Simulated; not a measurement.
# LiSr7S8, PBE: a self-consistent calculation at fixed positions

Program: an electronic-structure code (development build), plane waves with its own PAW datasets. The cell is a crystal's, with a point defect. It was generated, and needn't be a real material.

## Input

Lengths are in Å, energies in eV and positions fractional. Keys for the starting density, mixing and convergence are left out.

```yaml
crystal:
  lattice:
    - [0.0, 5.97397909, 5.97397909]
    - [5.97397909, 0.0, 5.97397909]
    - [5.97397909, 5.97397909, 0.0]
  atoms:
    - { symbol: Li, position: [0.0, 0.0, 0.0] }
    - { symbol: Sr, position: [0.0, 0.0, 0.5] }
    - { symbol: Sr, position: [0.0, 0.5, 0.0] }
    - { symbol: Sr, position: [0.0, 0.5, 0.5] }
    - { symbol: Sr, position: [0.5, 0.0, 0.0] }
    - { symbol: Sr, position: [0.5, 0.0, 0.5] }
    - { symbol: Sr, position: [0.5, 0.5, 0.0] }
    - { symbol: Sr, position: [0.5, 0.5, 0.5] }
    - { symbol: S, position: [0.25, 0.25, 0.25] }
    - { symbol: S, position: [0.25, 0.25, 0.75], spin: 0.1667 }
    - { symbol: S, position: [0.25, 0.75, 0.25], spin: 0.1667 }
    - { symbol: S, position: [0.25, 0.75, 0.75], spin: 0.1667 }
    - { symbol: S, position: [0.75, 0.25, 0.25], spin: 0.1667 }
    - { symbol: S, position: [0.75, 0.25, 0.75], spin: 0.1667 }
    - { symbol: S, position: [0.75, 0.75, 0.25], spin: 0.1667 }
    - { symbol: S, position: [0.75, 0.75, 0.75] }
kpoints:
  mp_grid: { grid: [3, 3, 3], shift: [0.0, 0.0, 0.0] }
magnetization:
  spin_polarized: true
scf:
  occupations: { method: fermi_dirac, width: 0.0397 }
hamiltonian:
  pseudopotentials: { kind: paw }
  xc: pbe
basis:
  ecutwfc: 420
```

## Result

- Free energy: -32261.4673 eV per cell, -2016.3417 eV per atom (its zero depends on the PAW datasets)
- Energy extrapolated to zero smearing: -32261.4366 eV per cell
- Valence electrons: 121
- k-points at the start of the run: 4
- Spin: collinear, with every site's spin moment under 0.01 μB

Electrons near each atom are the smooth valence density's integral over a sphere (radii in Å: Li 1.40, Sr 1.40, S 1.32). The spheres may overlap, only waves up to 11 Å⁻¹ are summed, and the values aren't ionic charges.

| Atom | Electrons |
|---|---|
| Li 1 | 2.29 |
| Sr 2 | 8.05 |
| Sr 3 | 8.05 |
| Sr 4 | 8.05 |
| Sr 5 | 8.05 |
| Sr 6 | 8.05 |
| Sr 7 | 8.05 |
| Sr 8 | 8.06 |
| S 9 | 5.37 |
| S 10 | 5.32 |
| S 11 | 5.32 |
| S 12 | 5.32 |
| S 13 | 5.32 |
| S 14 | 5.32 |
| S 15 | 5.32 |
| S 16 | 5.37 |

Long-wave Fourier components of the smooth valence density, as its integral over the cell times exp(-iG·r), in electrons:

| h k l | d, Å | Re | Im |
|---|---|---|---|
| 0 0 1 | 6.898 | -5.71 | 0.00 |
| 0 1 0 | 6.898 | -5.71 | 0.00 |
| 1 0 0 | 6.898 | -5.71 | 0.00 |
| 1 1 1 | 6.898 | -5.71 | 0.00 |
| 0 1 1 | 5.974 | -5.33 | 0.00 |
| 1 0 1 | 5.974 | -5.33 | 0.00 |
| 1 1 0 | 5.974 | -5.33 | 0.00 |
| 0 1 -1 | 4.224 | -4.26 | 0.00 |
| 1 0 -1 | 4.224 | -4.26 | 0.00 |
| 1 1 2 | 4.224 | -4.26 | 0.00 |
| 1 -1 0 | 4.224 | -4.26 | 0.00 |
| 1 2 1 | 4.224 | -4.26 | 0.00 |
| 2 1 1 | 4.224 | -4.26 | 0.00 |
| 0 1 2 | 3.602 | -3.65 | 0.00 |

This state isn't known to be the ground state.
